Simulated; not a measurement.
# Fe4C4O12, PBE: a self-consistent calculation at fixed positions

Program: an electronic-structure code (development build), plane waves with its own PAW datasets. The cell is a known structure type with other elements put in, at an estimated volume. It was generated, and needn't be a real material.

## Input

Lengths are in Å, energies in eV and positions fractional. Keys for the starting density, mixing and convergence are left out.

```yaml
crystal:
  lattice:
    - [2.28880197, 3.9643151, 0.0]
    - [-2.28880197, 3.9643151, 0.0]
    - [0.0, -5.28575482, 10.5352367]
  atoms:
    - { symbol: Fe, position: [0.0, 0.0, 0.0], spin: 4.0 }
    - { symbol: Fe, position: [0.0, 0.0, 0.5], spin: 4.0 }
    - { symbol: Fe, position: [0.5, 0.5, 0.25], spin: -4.0 }
    - { symbol: Fe, position: [0.5, 0.5, 0.75], spin: -4.0 }
    - { symbol: C, position: [0.25, 0.25, 0.375] }
    - { symbol: C, position: [0.25, 0.25, 0.875] }
    - { symbol: C, position: [0.75, 0.75, 0.125] }
    - { symbol: C, position: [0.75, 0.75, 0.625] }
    - { symbol: O, position: [0.511, 0.989, 0.375] }
    - { symbol: O, position: [0.511, 0.989, 0.875] }
    - { symbol: O, position: [0.25, 0.511, 0.375] }
    - { symbol: O, position: [0.25, 0.511, 0.875] }
    - { symbol: O, position: [0.989, 0.25, 0.375] }
    - { symbol: O, position: [0.989, 0.25, 0.875] }
    - { symbol: O, position: [0.489, 0.011, 0.125] }
    - { symbol: O, position: [0.489, 0.011, 0.625] }
    - { symbol: O, position: [0.75, 0.489, 0.125] }
    - { symbol: O, position: [0.75, 0.489, 0.625] }
    - { symbol: O, position: [0.011, 0.75, 0.125] }
    - { symbol: O, position: [0.011, 0.75, 0.625] }
kpoints:
  mp_grid: { grid: [5, 5, 2], shift: [0.0, 0.0, 0.0] }
magnetization:
  spin_polarized: true
scf:
  occupations: { method: fermi_dirac, width: 0.0495 }
hamiltonian:
  pseudopotentials: { kind: paw }
  xc: pbe
basis:
  ecutwfc: 420
```

## Result

- Free energy: -25723.8604 eV per cell, -1286.1930 eV per atom (its zero depends on the PAW datasets)
- Energy extrapolated to zero smearing: -25723.8394 eV per cell
- Valence electrons: 152
- k-points at the start of the run: 26
- Spin: collinear
- Total spin moment of the cell: about 0.0 μB

Electrons near each atom are the smooth valence density's integral over a sphere (radii in Å: Fe 1.40, C 1.06, O 0.95). The spheres may overlap, only waves up to 11 Å⁻¹ are summed, and the values aren't ionic charges. The spin moments are the program's own, from other spheres that don't overlap.

| Atom | Electrons | Spin moment, μB |
|---|---|---|
| Fe 1 | 15.23 | 3.38 |
| Fe 2 | 15.23 | 3.38 |
| Fe 3 | 15.23 | -3.38 |
| Fe 4 | 15.23 | -3.38 |
| C 5 | 7.21 | 0.00 |
| C 6 | 7.21 | 0.00 |
| C 7 | 7.21 | 0.00 |
| C 8 | 7.21 | 0.00 |
| O 9 | 6.15 | 0.00 |
| O 10 | 6.15 | 0.00 |
| O 11 | 6.15 | 0.00 |
| O 12 | 6.15 | 0.00 |
| O 13 | 6.15 | 0.00 |
| O 14 | 6.15 | 0.00 |
| O 15 | 6.15 | 0.00 |
| O 16 | 6.15 | 0.00 |
| O 17 | 6.15 | 0.00 |
| O 18 | 6.15 | 0.00 |
| O 19 | 6.15 | 0.00 |
| O 20 | 6.15 | 0.00 |

Long-wave Fourier components of the smooth valence density, as its integral over the cell times exp(-iG·r), in electrons:

| h k l | d, Å | Re | Im |
|---|---|---|---|
| 0 1 0 | 3.845 | 0.05 | 0.00 |
| 1 0 0 | 3.845 | -0.05 | 0.00 |
| 0 1 -2 | 3.543 | 22.7 | 0.00 |
| 1 0 -2 | 3.543 | 22.7 | 0.00 |
| 1 1 0 | 3.543 | 22.9 | 0.00 |
| 0 1 2 | 2.798 | 65.9 | 0.00 |
| 1 0 2 | 2.798 | 65.9 | 0.00 |
| 1 1 -4 | 2.798 | 65.5 | 0.00 |
| 0 0 4 | 2.634 | -14.2 | 0.00 |
| 0 1 -4 | 2.471 | -0.06 | 0.00 |
| 1 0 -4 | 2.471 | 0.06 | 0.00 |
| 1 2 -2 | 2.289 | 27.3 | 0.00 |
| 1 -1 0 | 2.289 | 27.1 | 0.00 |
| 2 1 -2 | 2.289 | 27.3 | 0.00 |

This state isn't known to be the ground state.
